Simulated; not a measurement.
# Tl2Ta2S4, r2SCAN: a self-consistent calculation at fixed positions

Program: an electronic-structure code (development build), plane waves with its own PAW datasets. The cell is a known structure type with other elements put in, then strained and with its atoms displaced. It was generated, and needn't be a real material.

## Input

Lengths are in Å, energies in eV and positions fractional. Keys for the starting density, mixing and convergence are left out.

```yaml
crystal:
  lattice:
    - [0.002475, -0.002394, 6.218165]
    - [3.904249, -3.901229, 3.112138]
    - [3.901917, 3.901372, -3.109032]
  atoms:
    - { symbol: Tl, position: [0.25592, 0.996272, 0.006963] }
    - { symbol: Tl, position: [0.749134, 0.000686, 0.993618] }
    - { symbol: Ta, position: [0.757299, 0.495916, 0.501431] }
    - { symbol: Ta, position: [0.253266, 0.500153, 0.49794] }
    - { symbol: S, position: [0.661808, 0.499802, 0.825184] }
    - { symbol: S, position: [0.154114, 0.181296, 0.502321] }
    - { symbol: S, position: [0.343127, 0.497824, 0.181993] }
    - { symbol: S, position: [0.858276, 0.80799, 0.508032] }
kpoints:
  mp_grid: { grid: [4, 3, 3], shift: [0.5, 0.0, 0.0] }
magnetization:
  spin_polarized: false
scf:
  occupations: { method: fermi_dirac, width: 0.0298 }
  lower_state_search: "off"
hamiltonian:
  pseudopotentials: { kind: paw }
  xc: r2scan
basis:
  ecutwfc: 500
```

## Result

- Free energy: -46434.0802 eV per cell, -5804.2600 eV per atom (its zero depends on the PAW datasets)
- Energy extrapolated to zero smearing: -46434.0729 eV per cell
- Valence electrons: 76
- k-points at the start of the run: 18
- Spin: not polarised

Electrons near each atom are the smooth valence density's integral over a sphere (radii in Å: Tl 1.40, Ta 1.40, S 1.32). The spheres may overlap, only waves up to 11 Å⁻¹ are summed, and the values aren't ionic charges.

| Atom | Electrons |
|---|---|
| Tl 1 | 11.20 |
| Tl 2 | 11.20 |
| Ta 3 | 11.47 |
| Ta 4 | 11.47 |
| S 5 | 5.49 |
| S 6 | 5.55 |
| S 7 | 5.54 |
| S 8 | 5.58 |

Long-wave Fourier components of the smooth valence density, as its integral over the cell times exp(-iG·r), in electrons:

| h k l | d, Å | Re | Im |
|---|---|---|---|
| 0 0 1 | 5.518 | -5.10 | 0.14 |
| 0 1 0 | 5.518 | -5.55 | 0.00 |
| 1 1 0 | 4.866 | 0.11 | -0.01 |
| 1 1 -1 | 4.864 | 0.39 | 0.06 |
| 1 0 -1 | 4.862 | -0.16 | 0.06 |
| 1 0 0 | 4.860 | 0.34 | -0.14 |
| 0 1 1 | 3.903 | 28.0 | 0.41 |
| 0 1 -1 | 3.900 | 28.3 | 0.11 |
| 2 1 -1 | 3.109 | -16.7 | 1.01 |
| 1 2 0 | 3.045 | -8.42 | -0.16 |
| 1 1 1 | 3.044 | 7.56 | -0.28 |
| 1 2 -1 | 3.044 | 9.33 | 0.38 |
| 1 0 -2 | 3.043 | 9.30 | 0.24 |
| 1 1 -2 | 3.043 | -6.99 | -0.38 |

This state isn't known to be the ground state.
